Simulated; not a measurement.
# Ge4Er4Ir4, r2SCAN: a self-consistent calculation at fixed positions

Program: an electronic-structure code (development build), plane waves with its own PAW datasets. The cell is a known structure type with other elements put in, then strained and with its atoms displaced. It was generated, and needn't be a real material.

## Input

Lengths are in Å, energies in eV and positions fractional. Keys for the starting density, mixing and convergence are left out.

```yaml
crystal:
  lattice:
    - [6.817405, -0.124112, -0.099232]
    - [-0.078278, 4.274974, 0.038245]
    - [-0.10778, 0.065862, 7.222207]
  atoms:
    - { symbol: Ge, position: [0.281922, 0.278777, 0.427795] }
    - { symbol: Ge, position: [0.172603, 0.781094, 0.907572] }
    - { symbol: Ge, position: [0.828033, 0.239144, 0.09665] }
    - { symbol: Ge, position: [0.685513, 0.735863, 0.611518] }
    - { symbol: Er, position: [0.018413, 0.226888, 0.727717] }
    - { symbol: Er, position: [0.522622, 0.749207, 0.24661] }
    - { symbol: Er, position: [0.470103, 0.285332, 0.788819] }
    - { symbol: Er, position: [0.998072, 0.745402, 0.322705] }
    - { symbol: Ir, position: [0.183447, 0.260146, 0.056307] }
    - { symbol: Ir, position: [0.30515, 0.774118, 0.624189] }
    - { symbol: Ir, position: [0.709327, 0.2618, 0.436565] }
    - { symbol: Ir, position: [0.776445, 0.756519, 0.876343] }
kpoints:
  mp_grid: { grid: [3, 4, 3], shift: [0.5, 0.0, 0.5] }
magnetization:
  spin_polarized: false
scf:
  occupations: { method: fermi_dirac }
  lower_state_search: standard
hamiltonian:
  pseudopotentials: { kind: paw }
  xc: r2scan
basis:
  ecutwfc: 500
```

## Result

- Free energy: -113398.7987 eV per cell, -9449.8999 eV per atom (its zero depends on the PAW datasets)
- Energy extrapolated to zero smearing: -113398.0793 eV per cell
- Valence electrons: 212
- k-points at the start of the run: 19
- Spin: not polarised

Electrons near each atom are the smooth valence density's integral over a sphere (radii in Å: Ge 1.40, Er 1.40, Ir 1.40). The spheres may overlap, only waves up to 11 Å⁻¹ are summed, and the values aren't ionic charges.

| Atom | Electrons |
|---|---|
| Ge 1 | 13.27 |
| Ge 2 | 13.84 |
| Ge 3 | 13.26 |
| Ge 4 | 14.37 |
| Er 5 | 20.41 |
| Er 6 | 20.10 |
| Er 7 | 20.36 |
| Er 8 | 20.10 |
| Ir 9 | 16.36 |
| Ir 10 | 16.49 |
| Ir 11 | 16.24 |
| Ir 12 | 16.55 |

Long-wave Fourier components of the smooth valence density, as its integral over the cell times exp(-iG·r), in electrons:

| h k l | d, Å | Re | Im |
|---|---|---|---|
| 0 0 1 | 7.219 | -6.22 | 14.1 |
| 1 0 0 | 6.812 | 4.54 | -2.27 |
| 1 0 -1 | 5.028 | 4.89 | -1.71 |
| 1 0 1 | 4.884 | 21.3 | -6.04 |
| 0 1 0 | 4.272 | -1.31 | 0.32 |
| 0 1 1 | 3.705 | 16.8 | -4.68 |
| 1 -1 0 | 3.680 | 15.9 | 5.21 |
| 0 1 -1 | 3.649 | -10.7 | -9.73 |
| 0 0 2 | 3.610 | -22.4 | 13.9 |
| 1 1 0 | 3.562 | -1.83 | -7.44 |
| 2 0 0 | 3.406 | -4.43 | -8.35 |
| 1 -1 -1 | 3.320 | 0.10 | -7.04 |
| 1 -1 1 | 3.239 | 9.16 | 14.8 |
| 1 0 -2 | 3.228 | 7.75 | -7.59 |

This state isn't known to be the ground state.
